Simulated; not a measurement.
# SiP, HSE06: a self-consistent calculation at fixed positions

Program: an electronic-structure code (development build), plane waves with its own PAW datasets. The cell is a crystal's, with a point defect. It was generated, and needn't be a real material.

## Input

Lengths are in Å, energies in eV and positions fractional. Keys for the starting density, mixing and convergence are left out.

```yaml
crystal:
  lattice:
    - [-0.002009, 2.555219, 2.554978]
    - [2.567476, 0.009449, 2.543521]
    - [2.56812, 2.544405, 0.008805]
  atoms:
    - { symbol: Si, position: [0.252124, 0.255517, 0.264197] }
    - { symbol: P, position: [0.97145, 0.96607, 0.05607] }
kpoints:
  mp_grid: { grid: [4, 4, 4], shift: [0, 0, 0] }
magnetization:
  spin_polarized: false
scf:
  occupations: { method: cold, width: 0.2072 }
hamiltonian:
  pseudopotentials: { kind: paw }
  xc: hse06
basis:
  ecutwfc: 420
```

## Result

The hybrid ran on the mesh above. Its free energy and density were then corrected to a 6×6×6 mesh, by adding the change that a PBE run showed between the two meshes.

- Free energy: -1391.5854 eV per cell, -695.7927 eV per atom (its zero depends on the PAW datasets)
- Valence electrons: 9
- k-points at the start of the run: 36
- Spin: not polarised

Electrons near each atom are the smooth valence density's integral over a sphere (radii in Å: Si 1.40, P 1.39). The spheres may overlap, only waves up to 11 Å⁻¹ are summed, and the values aren't ionic charges.

| Atom | Electrons |
|---|---|
| Si 1 | 3.94 |
| P 2 | 5.11 |

Long-wave Fourier components of the smooth valence density, as the integral over the cell of the density times exp(-iG·r), in electrons:

| h k l | d, Å | Re | Im |
|---|---|---|---|
| 1 0 0 | 2.957 | 1.68 | -0.69 |
| 1 1 1 | 2.954 | 1.86 | 1.06 |
| 0 0 1 | 2.940 | 1.51 | -1.58 |
| 0 1 0 | 2.939 | 1.62 | -0.61 |
| 0 1 1 | 2.569 | 0.60 | -0.08 |
| 1 0 1 | 2.545 | 0.58 | -0.14 |
| 1 1 0 | 2.545 | 0.49 | 0.51 |
| 1 0 -1 | 1.809 | -0.01 | 0.03 |
| 1 -1 0 | 1.808 | -0.06 | -0.01 |
| 1 2 1 | 1.807 | -0.03 | 0.03 |
| 2 1 1 | 1.807 | -0.02 | 0.03 |
| 0 1 -1 | 1.792 | -0.06 | 0.02 |
| 1 -1 -1 | 1.548 | -0.19 | -0.33 |
| 1 2 2 | 1.547 | -0.18 | 0.27 |

This state isn't known to be the ground state.
